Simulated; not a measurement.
# As2Cs2H4O8, PBE: a self-consistent calculation at fixed positions

Program: an electronic-structure code (development build), plane waves with its own PAW datasets. The cell is disordered. It was generated, and needn't be a real material.

## Input

Lengths are in Å, energies in eV and positions fractional. Keys for the starting density, mixing and convergence are left out.

```yaml
crystal:
  lattice:
    - [6.753128, -0.701899, 0.520837]
    - [-0.133046, 6.084989, -0.046714]
    - [0.609548, 0.607135, 6.475217]
  atoms:
    - { symbol: As, position: [0.250218, 0.787352, 0.555173] }
    - { symbol: As, position: [0.099589, 0.440597, 0.86653] }
    - { symbol: Cs, position: [0.442163, 0.855281, 0.018716] }
    - { symbol: Cs, position: [0.75036, 0.35991, 0.33419] }
    - { symbol: H, position: [0.259276, 0.080929, 0.365913] }
    - { symbol: H, position: [0.614718, 0.730242, 0.5941] }
    - { symbol: H, position: [0.784805, 0.84053, 0.242423] }
    - { symbol: H, position: [0.354159, 0.482841, 0.546001] }
    - { symbol: O, position: [0.343491, 0.244089, 0.711258] }
    - { symbol: O, position: [0.068055, 0.111546, 0.079474] }
    - { symbol: O, position: [0.058076, 0.97961, 0.821532] }
    - { symbol: O, position: [0.620692, 0.4789, 0.785194] }
    - { symbol: O, position: [0.836208, 0.64169, 0.893815] }
    - { symbol: O, position: [0.84139, 0.185076, 0.774415] }
    - { symbol: O, position: [0.382526, 0.349963, 0.97842] }
    - { symbol: O, position: [0.119272, 0.183639, 0.565132] }
kpoints:
  mp_grid: { grid: [3, 3, 3], shift: [0.0, 0.0, 0.0] }
magnetization:
  spin_polarized: false
scf:
  occupations: { method: fermi_dirac }
  lower_state_search: "off"
hamiltonian:
  pseudopotentials: { kind: paw }
  xc: pbe
basis:
  ecutwfc: 420
```

## Result

- Free energy: -25624.7187 eV per cell, -1601.5449 eV per atom (its zero depends on the PAW datasets)
- Energy extrapolated to zero smearing: -25624.5567 eV per cell
- Valence electrons: 100
- k-points at the start of the run: 14
- Spin: not polarised

Electrons near each atom are the smooth valence density's integral over a sphere (radii in Å: As 1.40, Cs 1.40, H 0.66, O 0.95). The spheres may overlap, only waves up to 11 Å⁻¹ are summed, and the values aren't ionic charges.

| Atom | Electrons |
|---|---|
| As 1 | 13.61 |
| As 2 | 13.54 |
| Cs 3 | 6.70 |
| Cs 4 | 6.69 |
| H 5 | 0.46 |
| H 6 | 0.42 |
| H 7 | 0.46 |
| H 8 | 0.47 |
| O 9 | 5.28 |
| O 10 | 5.27 |
| O 11 | 5.18 |
| O 12 | 5.19 |
| O 13 | 5.28 |
| O 14 | 5.24 |
| O 15 | 5.29 |
| O 16 | 5.26 |

Long-wave Fourier components of the smooth valence density, as its integral over the cell times exp(-iG·r), in electrons:

| h k l | d, Å | Re | Im |
|---|---|---|---|
| 1 0 0 | 6.656 | 12.4 | -20.1 |
| 0 0 1 | 6.413 | 10.5 | 32.3 |
| 0 1 0 | 6.005 | -6.80 | -10.2 |
| 1 0 1 | 5.072 | 14.4 | 14.5 |
| 1 -1 0 | 4.808 | 0.68 | -0.25 |
| 0 1 1 | 4.634 | -3.11 | -14.9 |
| 1 0 -1 | 4.268 | -5.54 | -2.01 |
| 1 1 0 | 4.176 | 6.18 | -15.1 |
| 0 1 -1 | 4.170 | -11.9 | 0.58 |
| 1 -1 1 | 3.922 | 9.03 | 10.1 |
| 1 1 1 | 3.830 | -19.4 | 2.33 |
| 1 -1 -1 | 3.776 | 12.1 | 2.57 |
| 2 0 0 | 3.328 | -8.14 | -5.46 |
| 1 1 -1 | 3.242 | -13.2 | 6.51 |

This state isn't known to be the ground state.
